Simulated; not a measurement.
# HSnSiCa, PBE: a self-consistent calculation at fixed positions

Program: an electronic-structure code (development build), plane waves with its own PAW datasets. The cell is a known structure type with other elements put in, then strained and with its atoms displaced. It was generated, and needn't be a real material.

## Input

Lengths are in Å, energies in eV and positions fractional. Keys for the starting density, mixing and convergence are left out.

```yaml
crystal:
  lattice:
    - [2.164528, 3.692093, 0.002238]
    - [-2.126687, 3.670245, -0.027487]
    - [0.033675, -0.016515, 4.868761]
  atoms:
    - { symbol: H, position: [0.65103, 0.651528, 0.977678] }
    - { symbol: Sn, position: [0.301413, 0.351898, 0.437266] }
    - { symbol: Si, position: [0.64734, 0.645183, 0.620777] }
    - { symbol: Ca, position: [0.000247, 0.010706, 0.010007] }
kpoints:
  mp_grid: { grid: [5, 5, 4], shift: [0.0, 0.5, 0.5] }
magnetization:
  spin_polarized: false
scf:
  occupations: { method: fermi_dirac }
  lower_state_search: "off"
hamiltonian:
  pseudopotentials: { kind: paw }
  xc: pbe
basis:
  ecutwfc: 420
```

## Result

- Free energy: -8493.0568 eV per cell, -2123.2642 eV per atom (its zero depends on the PAW datasets)
- Energy extrapolated to zero smearing: -8493.0202 eV per cell
- Valence electrons: 29
- k-points at the start of the run: 50
- Spin: not polarised

Electrons near each atom are the smooth valence density's integral over a sphere (radii in Å: H 0.66, Sn 1.40, Si 1.40, Ca 1.40). The spheres may overlap, only waves up to 11 Å⁻¹ are summed, and the values aren't ionic charges.

| Atom | Electrons |
|---|---|
| H 1 | 0.65 |
| Sn 2 | 12.42 |
| Si 3 | 3.41 |
| Ca 4 | 8.46 |

Long-wave Fourier components of the smooth valence density, as its integral over the cell times exp(-iG·r), in electrons:

| h k l | d, Å | Re | Im |
|---|---|---|---|
| 0 0 1 | 4.868 | -3.58 | -2.94 |
| 1 0 0 | 3.724 | 1.97 | -7.11 |
| 0 1 0 | 3.691 | -0.77 | -6.13 |
| 1 1 0 | 3.681 | 0.32 | 4.97 |
| 1 0 1 | 2.970 | 4.33 | 7.18 |
| 0 1 -1 | 2.963 | 13.2 | 4.50 |
| 1 1 -1 | 2.946 | 6.40 | -7.64 |
| 1 0 -1 | 2.946 | 11.4 | 6.76 |
| 1 1 1 | 2.926 | 12.8 | -5.11 |
| 0 1 1 | 2.919 | 6.77 | 6.54 |
| 0 0 2 | 2.434 | 9.77 | 3.71 |
| 1 -1 0 | 2.145 | 9.98 | 2.03 |
| 2 1 0 | 2.140 | 10.0 | 1.52 |
| 1 2 0 | 2.121 | 10.0 | -0.53 |

This state isn't known to be the ground state.
